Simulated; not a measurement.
# Pd2LaAl3, PBEsol with spin-orbit coupling: a self-consistent calculation at fixed positions

Program: an electronic-structure code (development build), plane waves with its own PAW datasets. The cell is strained, with displaced atoms. It was generated, and needn't be a real material.

## Input

Lengths are in Å, energies in eV and positions fractional. Keys for the starting density, mixing and convergence are left out.

```yaml
crystal:
  lattice:
    - [5.291795, -0.039857, -0.047436]
    - [-2.680414, 4.794934, 0.017467]
    - [-0.0364, -0.005539, 4.503398]
  atoms:
    - { symbol: Pd, position: [0.335602, 0.665491, 0.003798] }
    - { symbol: Pd, position: [0.678729, 0.336269, 0.010729] }
    - { symbol: La, position: [0.995884, 0.993061, 0.984572] }
    - { symbol: Al, position: [0.48056, 0.995844, 0.491834] }
    - { symbol: Al, position: [0.48599, 0.482442, 0.50618] }
    - { symbol: Al, position: [0.003241, 0.498741, 0.504233] }
kpoints:
  mp_grid: { grid: [4, 4, 4], shift: [0.5, 0.0, 0.0] }
magnetization:
  noncollinear: true
  spin_orbit: true
scf:
  occupations: { method: fermi_dirac }
hamiltonian:
  pseudopotentials: { kind: paw_fr }
  xc: pbesol
basis:
  ecutwfc: 420
```

## Result

- Free energy: -21562.2447 eV per cell, -3593.7075 eV per atom (its zero depends on the PAW datasets)
- Energy extrapolated to zero smearing: -21562.2025 eV per cell
- Valence electrons: 56
- k-points at the start of the run: 32
- Spin: spinor wavefunctions, with every site's spin moment under 0.01 μB

Electrons near each atom are the smooth valence density's integral over a sphere (radii in Å: Pd 1.40, La 1.40, Al 1.40). The spheres may overlap, only waves up to 11 Å⁻¹ are summed, and the values aren't ionic charges.

| Atom | Electrons |
|---|---|
| Pd 1 | 17.37 |
| Pd 2 | 17.36 |
| La 3 | 8.21 |
| Al 4 | 2.15 |
| Al 5 | 2.18 |
| Al 6 | 2.23 |

Long-wave Fourier components of the smooth valence density, as the integral over the cell of the density times exp(-iG·r), in electrons:

| h k l | d, Å | Re | Im |
|---|---|---|---|
| 0 1 0 | 4.775 | -9.89 | 0.24 |
| 1 -1 0 | 4.657 | -9.96 | 0.33 |
| 1 0 0 | 4.599 | -8.65 | 0.44 |
| 0 0 1 | 4.503 | 31.7 | -0.68 |
| 0 1 -1 | 3.280 | -6.94 | -0.58 |
| 0 1 1 | 3.271 | -7.90 | 1.31 |
| 1 -1 -1 | 3.260 | -7.10 | -0.57 |
| 1 0 -1 | 3.244 | -7.00 | -0.17 |
| 1 -1 1 | 3.215 | -7.97 | 1.58 |
| 1 0 1 | 3.192 | -6.04 | 1.75 |
| 1 -2 0 | 2.745 | 24.6 | -0.93 |
| 1 1 0 | 2.710 | 24.2 | -0.83 |
| 2 -1 0 | 2.645 | 23.6 | -1.68 |
| 0 2 0 | 2.387 | -6.35 | 0.33 |

This state isn't known to be the ground state.
